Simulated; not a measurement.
# F4V2C4, r2SCAN: a self-consistent calculation at fixed positions

Program: an electronic-structure code (development build), plane waves with its own PAW datasets. The cell is a known structure type with other elements put in, at an estimated volume. It was generated, and needn't be a real material.

## Input

Lengths are in Å, energies in eV and positions fractional. Keys for the starting density, mixing and convergence are left out.

```yaml
crystal:
  lattice:
    - [2.78709627, 0.0, 0.0]
    - [1.39354863, -4.5331828, 0.0]
    - [0.0, 0.0, -6.83492954]
  atoms:
    - { symbol: F, position: [0.142, 0.716, 0.931] }
    - { symbol: F, position: [0.858, 0.284, 0.431] }
    - { symbol: F, position: [0.858, 0.284, 0.069] }
    - { symbol: F, position: [0.142, 0.716, 0.569] }
    - { symbol: V, position: [0.406, 0.188, 0.75] }
    - { symbol: V, position: [0.594, 0.812, 0.25] }
    - { symbol: C, position: [0.755, 0.49, 0.75] }
    - { symbol: C, position: [0.245, 0.51, 0.25] }
    - { symbol: C, position: [0.5, 0.0, 0.0] }
    - { symbol: C, position: [0.5, 0.0, 0.5] }
kpoints:
  mp_grid: { grid: [7, 4, 3], shift: [0.0, 0.0, 0.0] }
magnetization:
  spin_polarized: false
scf:
  occupations: { method: tetrahedron }
  lower_state_search: "off"
hamiltonian:
  pseudopotentials: { kind: paw }
  xc: r2scan
basis:
  ecutwfc: 500
```

## Result

- Free energy: -10056.6686 eV per cell, -1005.6669 eV per atom (its zero depends on the PAW datasets)
- Valence electrons: 70
- k-points at the start of the run: 30
- Spin: not polarised

Electrons near each atom are the smooth valence density's integral over a sphere (radii in Å: F 0.96, V 1.40, C 1.06). The spheres may overlap, only waves up to 11 Å⁻¹ are summed, and the values aren't ionic charges.

| Atom | Electrons |
|---|---|
| F 1 | 6.66 |
| F 2 | 6.66 |
| F 3 | 6.66 |
| F 4 | 6.66 |
| V 5 | 13.22 |
| V 6 | 13.22 |
| C 7 | 3.54 |
| C 8 | 3.54 |
| C 9 | 3.64 |
| C 10 | 3.64 |

Long-wave Fourier components of the smooth valence density, as its integral over the cell times exp(-iG·r), in electrons:

| h k l | d, Å | Re | Im |
|---|---|---|---|
| 0 1 0 | 4.533 | 2.47 | 0.00 |
| 0 1 1 | 3.778 | 8.47 | 0.00 |
| 0 1 -1 | 3.778 | -8.47 | 0.00 |
| 0 0 2 | 3.417 | -3.63 | 0.00 |
| 0 1 2 | 2.729 | -0.54 | 0.00 |
| 0 1 -2 | 2.729 | -0.54 | 0.00 |
| 1 0 0 | 2.664 | -3.77 | 0.00 |
| 1 1 0 | 2.664 | -3.78 | 0.00 |
| 1 0 1 | 2.482 | 10.8 | 0.00 |
| 1 0 -1 | 2.482 | -10.8 | 0.00 |
| 1 1 1 | 2.482 | -10.8 | 0.00 |
| 1 1 -1 | 2.482 | 10.8 | 0.00 |
| 0 2 0 | 2.267 | -19.7 | 0.00 |
| 0 2 1 | 2.151 | 11.3 | 0.00 |

This state isn't known to be the ground state.
